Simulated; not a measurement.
# CoTi, LDA: a self-consistent calculation at fixed positions

Program: an electronic-structure code (development build), plane waves with its own PAW datasets. The cell is a known structure type with other elements put in, then strained and with its atoms displaced. It was generated, and needn't be a real material.

## Input

Lengths are in Å, energies in eV and positions fractional. Keys for the starting density, mixing and convergence are left out.

```yaml
crystal:
  lattice:
    - [2.945604, 0.058435, 0.009589]
    - [0.058435, 2.997505, -0.020741]
    - [0.009589, -0.020741, 2.797148]
  atoms:
    - { symbol: Co, position: [0.068188, 0.100848, 0.015317] }
    - { symbol: Ti, position: [0.497415, 0.501824, 0.52332] }
kpoints:
  mp_grid: { grid: [6, 6, 6], shift: [0.5, 0.0, 0.5] }
magnetization:
  spin_polarized: true
scf:
  occupations: { method: fermi_dirac }
hamiltonian:
  pseudopotentials: { kind: paw }
  xc: lda
basis:
  ecutwfc: 420
```

## Result

- Free energy: -7513.6914 eV per cell, -3756.8457 eV per atom (its zero depends on the PAW datasets)
- Energy extrapolated to zero smearing: -7513.6456 eV per cell
- Valence electrons: 29
- k-points at the start of the run: 108
- Spin: collinear, with every site's spin moment under 0.01 μB

Electrons near each atom are the smooth valence density's integral over a sphere (radii in Å: Co 1.39, Ti 1.40). The spheres may overlap, only waves up to 11 Å⁻¹ are summed, and the values aren't ionic charges.

| Atom | Electrons |
|---|---|
| Co 1 | 17.22 |
| Ti 2 | 11.46 |

Long-wave Fourier components of the smooth valence density, as its integral over the cell times exp(-iG·r), in electrons:

| h k l | d, Å | Re | Im |
|---|---|---|---|
| 0 1 0 | 2.995 | 2.84 | -7.46 |
| 1 0 0 | 2.944 | 4.17 | -5.36 |
| 0 0 1 | 2.797 | 5.31 | -0.16 |
| 1 1 0 | 2.142 | 10.1 | -8.79 |
| 1 -1 0 | 2.059 | 14.6 | 2.13 |
| 0 1 -1 | 2.059 | 13.3 | -4.35 |
| 1 0 1 | 2.035 | 13.2 | -5.49 |
| 0 1 1 | 2.030 | 12.0 | -7.22 |
| 1 0 -1 | 2.021 | 13.9 | -2.36 |
| 1 1 -1 | 1.705 | 0.84 | -7.25 |
| 1 1 1 | 1.696 | -0.51 | -6.86 |
| 1 -1 1 | 1.670 | 4.25 | 1.30 |
| 1 -1 -1 | 1.647 | 3.94 | 1.70 |
| 0 2 0 | 1.498 | 5.04 | -6.77 |

This state isn't known to be the ground state.
